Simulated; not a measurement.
# Cr6Pb4As2, BLYP: a self-consistent calculation at fixed positions

Program: an electronic-structure code (development build), plane waves with its own PAW datasets. The cell is a known structure type with other elements put in, at an estimated volume. It was generated, and needn't be a real material.

## Input

Lengths are in Å, energies in eV and positions fractional. Keys for the starting density, mixing and convergence are left out.

```yaml
crystal:
  lattice:
    - [5.90357864, 3.41607937, 0.0]
    - [5.90357864, -3.41607937, 0.0]
    - [0.0, 0.0, -5.78358604]
  atoms:
    - { symbol: Cr, position: [0.946, 0.054, 0.979] }
    - { symbol: Cr, position: [0.054, 0.946, 0.479] }
    - { symbol: Pb, position: [0.6565, 0.9843, 0.693] }
    - { symbol: Pb, position: [0.3435, 0.0157, 0.193] }
    - { symbol: Pb, position: [0.0157, 0.3435, 0.693] }
    - { symbol: Pb, position: [0.9843, 0.6565, 0.193] }
    - { symbol: As, position: [0.291, 0.709, 0.795] }
    - { symbol: As, position: [0.709, 0.291, 0.295] }
    - { symbol: Cr, position: [0.4223, 0.3339, 0.0] }
    - { symbol: Cr, position: [0.5777, 0.6661, 0.5] }
    - { symbol: Cr, position: [0.6661, 0.5777, 0.0] }
    - { symbol: Cr, position: [0.3339, 0.4223, 0.5] }
kpoints:
  mp_grid: { grid: [3, 3, 3], shift: [0.5, 0.5, 0.0] }
magnetization:
  spin_polarized: false
scf:
  occupations: { method: methfessel_paxton, width: 0.0319 }
  lower_state_search: "off"
hamiltonian:
  pseudopotentials: { kind: paw }
  xc: blyp
basis:
  ecutwfc: 420
```

## Result

- Free energy: -77772.1060 eV per cell, -6481.0088 eV per atom (its zero depends on the PAW datasets)
- Energy extrapolated to zero smearing: -77772.1056 eV per cell
- Valence electrons: 170
- k-points at the start of the run: 8
- Spin: not polarised

Electrons near each atom are the smooth valence density's integral over a sphere (radii in Å: Cr 1.40, Pb 1.40, As 1.40). The spheres may overlap, only waves up to 11 Å⁻¹ are summed, and the values aren't ionic charges.

| Atom | Electrons |
|---|---|
| Cr 1 | 13.31 |
| Cr 2 | 13.31 |
| Pb 3 | 12.21 |
| Pb 4 | 12.21 |
| Pb 5 | 12.21 |
| Pb 6 | 12.21 |
| As 7 | 14.39 |
| As 8 | 14.39 |
| Cr 9 | 13.30 |
| Cr 10 | 13.30 |
| Cr 11 | 13.30 |
| Cr 12 | 13.30 |

Long-wave Fourier components of the smooth valence density, as its integral over the cell times exp(-iG·r), in electrons:

| h k l | d, Å | Re | Im |
|---|---|---|---|
| 0 1 0 | 5.913 | -7.56 | 0.00 |
| 1 0 0 | 5.913 | -7.56 | 0.00 |
| 1 1 0 | 5.904 | 24.0 | 0.00 |
| 1 0 1 | 4.135 | 7.70 | 4.77 |
| 1 0 -1 | 4.135 | -7.70 | 4.77 |
| 0 1 1 | 4.135 | -7.70 | -4.77 |
| 0 1 -1 | 4.135 | 7.70 | -4.77 |
| 1 -1 0 | 3.416 | 15.5 | 0.00 |
| 1 2 0 | 3.410 | 22.7 | 0.00 |
| 2 1 0 | 3.410 | 22.7 | 0.00 |
| 0 2 0 | 2.957 | 7.19 | 0.00 |
| 2 0 0 | 2.957 | 7.19 | 0.00 |
| 2 2 0 | 2.952 | -4.31 | 0.00 |
| 1 -1 1 | 2.941 | -35.2 | -14.5 |

This state isn't known to be the ground state.
